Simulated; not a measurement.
# K2SnCl6In, r2SCAN: a self-consistent calculation at fixed positions

Program: an electronic-structure code (development build), plane waves with its own PAW datasets. The cell is a crystal's, with a point defect. It was generated, and needn't be a real material.

## Input

Lengths are in Å, energies in eV and positions fractional. Keys for the starting density, mixing and convergence are left out.

```yaml
crystal:
  lattice:
    - [-0.012483, 5.199185, 5.176747]
    - [5.171476, 0.028544, 5.135719]
    - [5.193938, 5.180619, 0.006082]
  atoms:
    - { symbol: K, position: [0.280787, 0.232397, 0.233355] }
    - { symbol: K, position: [0.77694, 0.751734, 0.729177] }
    - { symbol: Sn, position: [0.07011, 0.972416, 0.976722] }
    - { symbol: Cl, position: [0.783046, 0.255889, 0.189532] }
    - { symbol: Cl, position: [0.221698, 0.784659, 0.276154] }
    - { symbol: Cl, position: [0.210348, 0.748715, 0.794286] }
    - { symbol: Cl, position: [0.727485, 0.246386, 0.755253] }
    - { symbol: Cl, position: [0.202332, 0.300016, 0.733449] }
    - { symbol: Cl, position: [0.774206, 0.711199, 0.282843] }
    - { symbol: In, position: [0.35475, 0.560373, 0.557882] }
kpoints:
  mp_grid: { grid: [3, 3, 3], shift: [0.5, 0.0, 0.0] }
magnetization:
  spin_polarized: false
scf:
  occupations: { method: fermi_dirac }
  lower_state_search: "off"
hamiltonian:
  pseudopotentials: { kind: paw }
  xc: r2scan
basis:
  ecutwfc: 500
```

## Result

- Free energy: -21245.8415 eV per cell, -2124.5841 eV per atom (its zero depends on the PAW datasets)
- Energy extrapolated to zero smearing: -21245.8101 eV per cell
- Valence electrons: 87
- k-points at the start of the run: 14
- Spin: not polarised

Electrons near each atom are the smooth valence density's integral over a sphere (radii in Å: K 1.40, Sn 1.40, Cl 1.28, In 1.40). The spheres may overlap, only waves up to 11 Å⁻¹ are summed, and the values aren't ionic charges.

| Atom | Electrons |
|---|---|
| K 1 | 7.77 |
| K 2 | 7.78 |
| Sn 3 | 12.51 |
| Cl 4 | 6.24 |
| Cl 5 | 6.46 |
| Cl 6 | 6.56 |
| Cl 7 | 6.19 |
| Cl 8 | 6.47 |
| Cl 9 | 6.19 |
| In 10 | 11.96 |

Long-wave Fourier components of the smooth valence density, as its integral over the cell times exp(-iG·r), in electrons:

| h k l | d, Å | Re | Im |
|---|---|---|---|
| 1 0 0 | 6.000 | 9.33 | -12.7 |
| 1 1 1 | 5.981 | 0.48 | -2.98 |
| 0 0 1 | 5.972 | 2.42 | 5.73 |
| 0 1 0 | 5.937 | 0.12 | 5.83 |
| 0 1 1 | 5.189 | 15.9 | -9.44 |
| 1 0 1 | 5.176 | 16.1 | 3.38 |
| 1 1 0 | 5.153 | 16.8 | 4.47 |
| 1 0 -1 | 3.669 | 13.7 | 1.13 |
| 2 1 1 | 3.668 | 15.1 | -0.53 |
| 1 1 2 | 3.668 | 21.4 | -0.53 |
| 1 -1 0 | 3.661 | 11.9 | -1.41 |
| 1 2 1 | 3.644 | 20.3 | -1.97 |
| 0 1 -1 | 3.635 | 21.0 | -1.42 |
| 1 -1 -1 | 3.133 | 7.41 | -13.0 |

This state isn't known to be the ground state.
